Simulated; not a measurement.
# Fe2K2S4, r2SCAN +U: a self-consistent calculation at fixed positions

Program: an electronic-structure code (development build), plane waves with its own PAW datasets. The cell is a known structure type with other elements put in, at an estimated volume. It was generated, and needn't be a real material.

## Input

Lengths are in Å, energies in eV and positions fractional. Keys for the starting density, mixing and convergence are left out.

```yaml
crystal:
  lattice:
    - [3.48846487, 5.66339904, 0.0]
    - [3.48846487, -5.66339904, 0.0]
    - [1.96787021, 0.0, -4.87064858]
  atoms:
    - { symbol: Fe, position: [0.0, 0.0, 0.75] }
    - { symbol: Fe, position: [0.0, 0.0, 0.25] }
    - { symbol: K, position: [0.355, 0.645, 0.75] }
    - { symbol: K, position: [0.645, 0.355, 0.25] }
    - { symbol: S, position: [0.312, 0.106, 0.9] }
    - { symbol: S, position: [0.894, 0.688, 0.6] }
    - { symbol: S, position: [0.688, 0.894, 0.1] }
    - { symbol: S, position: [0.106, 0.312, 0.4] }
kpoints:
  mp_grid: { grid: [3, 3, 4], shift: [0.0, 0.0, 0.5] }
magnetization:
  spin_polarized: true
scf:
  occupations: { method: fermi_dirac }
hamiltonian:
  pseudopotentials: { kind: paw }
  xc: r2scan
  hubbard: { projectors: atomic, sites: [{ species: Fe, l: d, u_eff: 1.1 }] }
total_charge: 1
basis:
  ecutwfc: 500
```

## Result

- Free energy: -15691.7498 eV per cell, -1961.4687 eV per atom (its zero depends on the PAW datasets)
- Energy extrapolated to zero smearing: -15691.6922 eV per cell
- Valence electrons: 73
- k-points at the start of the run: 18 (the crystal's symmetry wasn't imposed)
- Spin: collinear
- Total spin moment of the cell: about 0.0 μB

Electrons near each atom are the smooth valence density's integral over a sphere (radii in Å: Fe 1.40, K 1.40, S 1.32). The spheres may overlap, only waves up to 11 Å⁻¹ are summed, and the values aren't ionic charges. The spin moments are the program's own, from other spheres that don't overlap.

| Atom | Electrons | Spin moment, μB |
|---|---|---|
| Fe 1 | 15.90 | 3.14 |
| Fe 2 | 15.90 | -3.14 |
| K 3 | 7.81 | 0.00 |
| K 4 | 7.81 | 0.00 |
| S 5 | 5.34 | -0.01 |
| S 6 | 5.34 | -0.01 |
| S 7 | 5.34 | 0.01 |
| S 8 | 5.34 | 0.01 |

Long-wave Fourier components of the smooth valence density, as its integral over the cell times exp(-iG·r), in electrons:

| h k l | d, Å | Re | Im |
|---|---|---|---|
| 1 -1 0 | 5.663 | 30.1 | 0.00 |
| 0 1 0 | 5.617 | 23.3 | 0.00 |
| 1 0 0 | 5.617 | 23.3 | 0.00 |
| 0 1 1 | 4.469 | -4.03 | 0.00 |
| 1 0 1 | 4.469 | 4.03 | 0.00 |
| 1 -1 1 | 3.693 | -3.57 | 0.00 |
| 1 -1 -1 | 3.693 | 3.57 | 0.00 |
| 1 -2 0 | 3.261 | 32.3 | 0.00 |
| 2 -1 0 | 3.261 | 32.3 | 0.00 |
| 1 1 0 | 3.234 | 24.2 | 0.00 |
| 0 1 -1 | 3.200 | 15.0 | 0.00 |
| 1 0 -1 | 3.200 | -15.0 | 0.00 |
| 1 -2 -1 | 2.982 | 2.09 | 0.00 |
| 2 -1 1 | 2.982 | -2.09 | 0.00 |

This state isn't known to be the ground state.
